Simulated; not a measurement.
# HfFeO6C2, r2SCAN: a self-consistent calculation at fixed positions

Program: an electronic-structure code (development build), plane waves with its own PAW datasets. The cell is a known structure type with other elements put in, at an estimated volume. It was generated, and needn't be a real material.

## Input

Lengths are in Å, energies in eV and positions fractional. Keys for the starting density, mixing and convergence are left out.

```yaml
crystal:
  lattice:
    - [2.324344, 4.02588, 0.0]
    - [-2.324344, 4.02588, 0.0]
    - [0.0, -2.683917, 5.202027]
  symmetry: { detect: false, time_reversal: true }
  atoms:
    - { symbol: Hf, position: [0.5, 0.5, 0.5] }
    - { symbol: Fe, position: [0.0, 0.0, 0.0], spin: 4.0 }
    - { symbol: O, position: [0.11149, 0.11149, 0.77337] }
    - { symbol: O, position: [0.55039, 0.11149, 0.77337] }
    - { symbol: O, position: [0.11149, 0.55039, 0.77337] }
    - { symbol: O, position: [0.44961, 0.88851, 0.22663] }
    - { symbol: O, position: [0.88851, 0.88851, 0.22663] }
    - { symbol: O, position: [0.88851, 0.44961, 0.22663] }
    - { symbol: C, position: [0.26081, 0.26081, 0.78243] }
    - { symbol: C, position: [0.73919, 0.73919, 0.21757] }
kpoints:
  mp_grid: { grid: [5, 5, 4], shift: [0.5, 0.5, 0.0] }
magnetization:
  spin_polarized: true
scf:
  occupations: { method: cold, width: 0.0252 }
hamiltonian:
  pseudopotentials: { kind: paw }
  xc: r2scan
basis:
  ecutwfc: 500
```

## Result

- Free energy: -24126.2146 eV per cell, -2412.6215 eV per atom (its zero depends on the PAW datasets)
- Energy extrapolated to zero smearing: -24126.2147 eV per cell
- Valence electrons: 86
- k-points at the start of the run: 51
- Spin: collinear
- Total spin moment of the cell: about 5.9 μB

Electrons near each atom are the smooth valence density's integral over a sphere (radii in Å: Hf 1.40, Fe 1.40, O 0.95, C 1.06). The spheres may overlap, only waves up to 11 Å⁻¹ are summed, and the values aren't ionic charges. The spin moments are the program's own, from other spheres that don't overlap.

| Atom | Electrons | Spin moment, μB |
|---|---|---|
| Hf 1 | 23.69 | 1.12 |
| Fe 2 | 16.75 | 3.25 |
| O 3 | 6.25 | 0.03 |
| O 4 | 6.25 | 0.04 |
| O 5 | 6.25 | 0.04 |
| O 6 | 6.25 | 0.04 |
| O 7 | 6.25 | 0.03 |
| O 8 | 6.25 | 0.04 |
| C 9 | 7.48 | 0.02 |
| C 10 | 7.48 | 0.02 |

Long-wave Fourier components of the smooth valence density, as its integral over the cell times exp(-iG·r), in electrons:

| h k l | d, Å | Re | Im |
|---|---|---|---|
| 0 0 1 | 5.202 | -2.11 | 0.00 |
| 0 1 0 | 3.898 | -1.64 | 0.00 |
| 1 0 0 | 3.898 | -1.64 | 0.00 |
| 1 1 -1 | 3.898 | -1.62 | 0.00 |
| 1 1 0 | 3.578 | 18.2 | 0.00 |
| 0 1 -1 | 3.578 | 18.2 | 0.00 |
| 1 0 -1 | 3.578 | 18.2 | 0.00 |
| 0 1 1 | 2.802 | 40.2 | 0.00 |
| 1 0 1 | 2.802 | 40.2 | 0.00 |
| 1 1 -2 | 2.802 | 40.2 | 0.00 |
| 0 0 2 | 2.601 | -0.56 | 0.00 |
| 1 1 1 | 2.467 | -12.5 | 0.00 |
| 0 1 -2 | 2.467 | -12.6 | 0.00 |
| 1 0 -2 | 2.467 | -12.6 | 0.00 |

A later search on this cell and these settings reached a state 1.5 meV per atom lower, so the state above isn't the ground state.
